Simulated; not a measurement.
# Sb2Au2, PBE with spin-orbit coupling: a self-consistent calculation at fixed positions

Program: an electronic-structure code (development build), plane waves with its own PAW datasets. The cell is a known structure type with other elements put in, then strained and with its atoms displaced. It was generated, and needn't be a real material.

## Input

Lengths are in Å, energies in eV and positions fractional. Keys for the starting density, mixing and convergence are left out.

```yaml
crystal:
  lattice:
    - [2.093704, 3.556371, -0.002075]
    - [-2.063386, 3.538867, -0.009224]
    - [0.009808, -0.00895, 5.791097]
  atoms:
    - { symbol: Sb, position: [0.310036, 0.307152, 0.276752] }
    - { symbol: Sb, position: [0.67323, 0.638335, 0.758133] }
    - { symbol: Au, position: [0.997088, 0.929049, 0.978496] }
    - { symbol: Au, position: [0.035116, 0.958416, 0.527952] }
kpoints:
  mp_grid: { grid: [5, 5, 3], shift: [0.5, 0.5, 0.0] }
magnetization:
  noncollinear: true
  spin_orbit: true
scf:
  occupations: { method: fermi_dirac }
hamiltonian:
  pseudopotentials: { kind: paw_fr }
  xc: pbe
basis:
  ecutwfc: 420
```

## Result

- Free energy: -39346.4111 eV per cell, -9836.6028 eV per atom (its zero depends on the PAW datasets)
- Energy extrapolated to zero smearing: -39346.3795 eV per cell
- Valence electrons: 68
- k-points at the start of the run: 38
- Spin: spinor wavefunctions, with every site's spin moment under 0.01 μB

Electrons near each atom are the smooth valence density's integral over a sphere (radii in Å: Sb 1.40, Au 1.40). The spheres may overlap, only waves up to 11 Å⁻¹ are summed, and the values aren't ionic charges.

| Atom | Electrons |
|---|---|
| Sb 1 | 13.12 |
| Sb 2 | 13.29 |
| Au 3 | 18.07 |
| Au 4 | 18.13 |

Long-wave Fourier components of the smooth valence density, as its integral over the cell times exp(-iG·r), in electrons:

| h k l | d, Å | Re | Im |
|---|---|---|---|
| 0 0 1 | 5.791 | -1.36 | 5.25 |
| 1 0 0 | 3.600 | 18.1 | -3.14 |
| 0 1 0 | 3.574 | 14.9 | 7.47 |
| 1 1 0 | 3.547 | 14.0 | 3.95 |
| 1 0 1 | 3.059 | -15.1 | 7.34 |
| 1 0 -1 | 3.055 | 16.5 | 1.84 |
| 0 1 -1 | 3.047 | 15.9 | 3.05 |
| 0 1 1 | 3.035 | -16.7 | 4.55 |
| 1 1 -1 | 3.029 | -13.6 | -3.27 |
| 1 1 1 | 3.021 | 13.1 | 9.97 |
| 0 0 2 | 2.896 | 4.94 | 2.86 |
| 1 0 2 | 2.258 | 22.1 | -3.33 |
| 1 0 -2 | 2.255 | 20.5 | 0.05 |
| 0 1 -2 | 2.255 | 20.2 | 8.37 |

This state isn't known to be the ground state.
